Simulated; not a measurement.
# Ni2Th, r2SCAN: a self-consistent calculation at fixed positions

Program: an electronic-structure code (development build), plane waves with its own PAW datasets. The cell is a known structure type with other elements put in, at an estimated volume. It was generated, and needn't be a real material.

## Input

Lengths are in Å, energies in eV and positions fractional. Keys for the starting density, mixing and convergence are left out.

```yaml
crystal:
  lattice:
    - [0.0, 4.014172, 0.0]
    - [4.014172, 0.0, 0.0]
    - [2.007086, 2.007086, -4.881026]
  atoms:
    - { symbol: Ni, position: [0.75, 0.25, 0.5] }
    - { symbol: Ni, position: [0.25, 0.75, 0.5] }
    - { symbol: Th, position: [0.0, 0.0, 0.0] }
kpoints:
  mp_grid: { grid: [5, 5, 4], shift: [0.5, 0.5, 0.0] }
magnetization:
  spin_polarized: false
scf:
  occupations: { method: methfessel_paxton, width: 0.0295 }
  lower_state_search: "off"
hamiltonian:
  pseudopotentials: { kind: paw }
  xc: r2scan
basis:
  ecutwfc: 500
```

## Result

- Free energy: -24933.5359 eV per cell, -8311.1786 eV per atom (its zero depends on the PAW datasets)
- Energy extrapolated to zero smearing: -24933.5360 eV per cell
- Valence electrons: 48
- k-points at the start of the run: 33
- Spin: not polarised

Electrons near each atom are the smooth valence density's integral over a sphere (radii in Å: Ni 1.38, Th 1.40). The spheres may overlap, only waves up to 11 Å⁻¹ are summed, and the values aren't ionic charges.

| Atom | Electrons |
|---|---|
| Ni 1 | 17.19 |
| Ni 2 | 17.19 |
| Th 3 | 8.38 |

Long-wave Fourier components of the smooth valence density, as the integral over the cell of the density times exp(-iG·r), in electrons:

| h k l | d, Å | Re | Im |
|---|---|---|---|
| 0 0 1 | 4.881 | -24.9 | 0.00 |
| 0 1 0 | 3.713 | 5.37 | 0.00 |
| 0 1 1 | 3.713 | 5.37 | 0.00 |
| 1 0 0 | 3.713 | 5.37 | 0.00 |
| 1 0 1 | 3.713 | 5.37 | 0.00 |
| 1 1 1 | 2.838 | -23.1 | 0.00 |
| 1 -1 0 | 2.838 | -23.1 | 0.00 |
| 0 1 2 | 2.528 | 2.52 | 0.00 |
| 0 1 -1 | 2.528 | 2.52 | 0.00 |
| 1 0 2 | 2.528 | 2.52 | 0.00 |
| 1 0 -1 | 2.528 | 2.52 | 0.00 |
| 1 1 0 | 2.454 | 26.6 | 0.00 |
| 1 1 2 | 2.454 | 26.6 | 0.00 |
| 1 -1 1 | 2.454 | 26.6 | 0.00 |

This state isn't known to be the ground state. Spin polarisation was switched off, and a magnetic state may lie much lower.
